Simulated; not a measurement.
# N2SbTh2, a composed functional: a self-consistent calculation at fixed positions

Program: an electronic-structure code (development build), plane waves with its own PAW datasets. The cell matches entry 2106251 of the Crystallography Open Database, at 0.976 times its volume per atom.

## Input

Lengths are in Å, energies in eV and positions fractional. Keys for the starting density, mixing and convergence are left out.

```yaml
crystal:
  lattice:
    - [0.0, 4.016376, 0.0]
    - [4.016376, 0.0, 0.0]
    - [2.008188, 2.008188, -6.730332]
  atoms:
    - { symbol: "N", position: [0.25, 0.75, 0.5] }
    - { symbol: "N", position: [0.75, 0.25, 0.5] }
    - { symbol: Sb, position: [0.0, 0.0, 0.0] }
    - { symbol: Th, position: [0.344, 0.344, 0.312] }
    - { symbol: Th, position: [0.656, 0.656, 0.688] }
kpoints:
  mp_grid: { grid: [3, 3, 2], shift: [0, 0, 0] }
magnetization:
  spin_polarized: false
scf:
  occupations: { method: fermi_dirac }
hamiltonian:
  pseudopotentials: { kind: paw }
  xc: { preset: r2scan0, exx: 0.159 }
basis:
  ecutwfc: 500
```

## Result

The hybrid ran on the mesh above. Its free energy and density were then corrected to a 5×5×3 mesh, by adding the change that an r2SCAN run showed between the two meshes.

- Free energy: -33761.4186 eV per cell, -6752.2837 eV per atom (its zero depends on the PAW datasets)
- Valence electrons: 49
- k-points at the start of the run: 8
- Spin: not polarised

Electrons near each atom are the smooth valence density's integral over a sphere (radii in Å: N 1.02, Sb 1.40, Th 1.40). The spheres may overlap, only waves up to 11 Å⁻¹ are summed, and the values aren't ionic charges.

| Atom | Electrons |
|---|---|
| N 1 | 5.00 |
| N 2 | 5.00 |
| Sb 3 | 13.16 |
| Th 4 | 8.60 |
| Th 5 | 8.60 |

Long-wave Fourier components of the smooth valence density, as its integral over the cell times exp(-iG·r), in electrons:

| h k l | d, Å | Re | Im |
|---|---|---|---|
| 0 0 1 | 6.730 | -3.38 | 0.00 |
| 0 1 0 | 3.849 | 4.36 | 0.00 |
| 0 1 1 | 3.849 | 4.36 | 0.00 |
| 1 0 0 | 3.849 | 4.36 | 0.00 |
| 1 0 1 | 3.849 | 4.36 | 0.00 |
| 0 0 2 | 3.365 | 10.8 | 0.00 |
| 0 1 2 | 2.993 | 16.3 | 0.00 |
| 0 1 -1 | 2.993 | 16.4 | 0.00 |
| 1 0 2 | 2.993 | 16.3 | 0.00 |
| 1 0 -1 | 2.993 | 16.4 | 0.00 |
| 1 1 1 | 2.840 | 8.49 | 0.00 |
| 1 -1 0 | 2.840 | 8.49 | 0.00 |
| 1 1 0 | 2.617 | 11.9 | 0.00 |
| 1 1 2 | 2.617 | 11.9 | 0.00 |

This state isn't known to be the ground state.
